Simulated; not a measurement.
# NCH5, PBE: a self-consistent calculation at fixed positions

Program: an electronic-structure code (development build), plane waves with its own PAW datasets. The system is an isolated atom, molecule or cluster in a periodic box.

## Input

Lengths are in Å, energies in eV and positions fractional. Keys for the starting density, mixing and convergence are left out.

```yaml
crystal:
  lattice:
    - [13.471549, 0.0, 0.0]
    - [0.0, 12.587536, 0.0]
    - [0.0, 0.0, 12.960962]
  atoms:
    - { symbol: "N", position: [0.547728733, 0.439924754, 0.49810685] }
    - { symbol: C, position: [0.453786881, 0.485735748, 0.476473403] }
    - { symbol: H, position: [0.592732202, 0.467357074, 0.453661208] }
    - { symbol: H, position: [0.560604857, 0.462211673, 0.576688194] }
    - { symbol: H, position: [0.462464268, 0.56413009, 0.440910439] }
    - { symbol: H, position: [0.407267798, 0.489242702, 0.539950876] }
    - { symbol: H, position: [0.410874665, 0.43586991, 0.423311806] }
kpoints:
  mp_grid: { grid: [1, 1, 1], shift: [0.0, 0.0, 0.0] }
magnetization:
  spin_polarized: false
scf:
  occupations: { method: gaussian, width: 0.0129 }
  lower_state_search: "off"
hamiltonian:
  pseudopotentials: { kind: paw }
  xc: pbe
basis:
  ecutwfc: 420
```

## Result

- Free energy: -714.7673 eV per cell, -102.1096 eV per atom (its zero depends on the PAW datasets)
- Energy extrapolated to zero smearing: -714.7673 eV per cell
- Valence electrons: 14
- k-points at the start of the run: 1
- Spin: not polarised

Electrons near each atom are the smooth valence density's integral over a sphere (radii in Å: N 1.02, C 1.06, H 0.66). The spheres may overlap, only waves up to 11 Å⁻¹ are summed, and the values aren't ionic charges.

| Atom | Electrons |
|---|---|
| N 1 | 5.59 |
| C 2 | 4.85 |
| H 3 | 1.21 |
| H 4 | 0.88 |
| H 5 | 0.88 |
| H 6 | 0.96 |
| H 7 | 0.88 |

Long-wave Fourier components of the smooth valence density, as its integral over the cell times exp(-iG·r), in electrons:

| h k l | d, Å | Re | Im |
|---|---|---|---|
| 1 0 0 | 13.472 | -12.7 | -0.06 |
| 0 0 1 | 12.961 | -13.3 | -1.04 |
| 0 1 0 | 12.588 | -13.0 | -2.75 |
| 1 0 1 | 9.340 | 11.8 | 0.95 |
| 1 0 -1 | 9.340 | 12.5 | -0.95 |
| 1 1 0 | 9.197 | 12.4 | 2.62 |
| 1 -1 0 | 9.197 | 11.3 | -2.35 |
| 0 1 1 | 9.030 | 12.3 | 3.59 |
| 0 1 -1 | 9.030 | 12.4 | 1.68 |
| 1 1 1 | 7.501 | -11.4 | -3.27 |
| 1 1 -1 | 7.501 | -12.1 | -1.66 |
| 1 -1 1 | 7.501 | -10.4 | 1.38 |
| 1 -1 -1 | 7.501 | -11.0 | 3.24 |
| 2 0 0 | 6.736 | 9.47 | -0.01 |

This state isn't known to be the ground state.
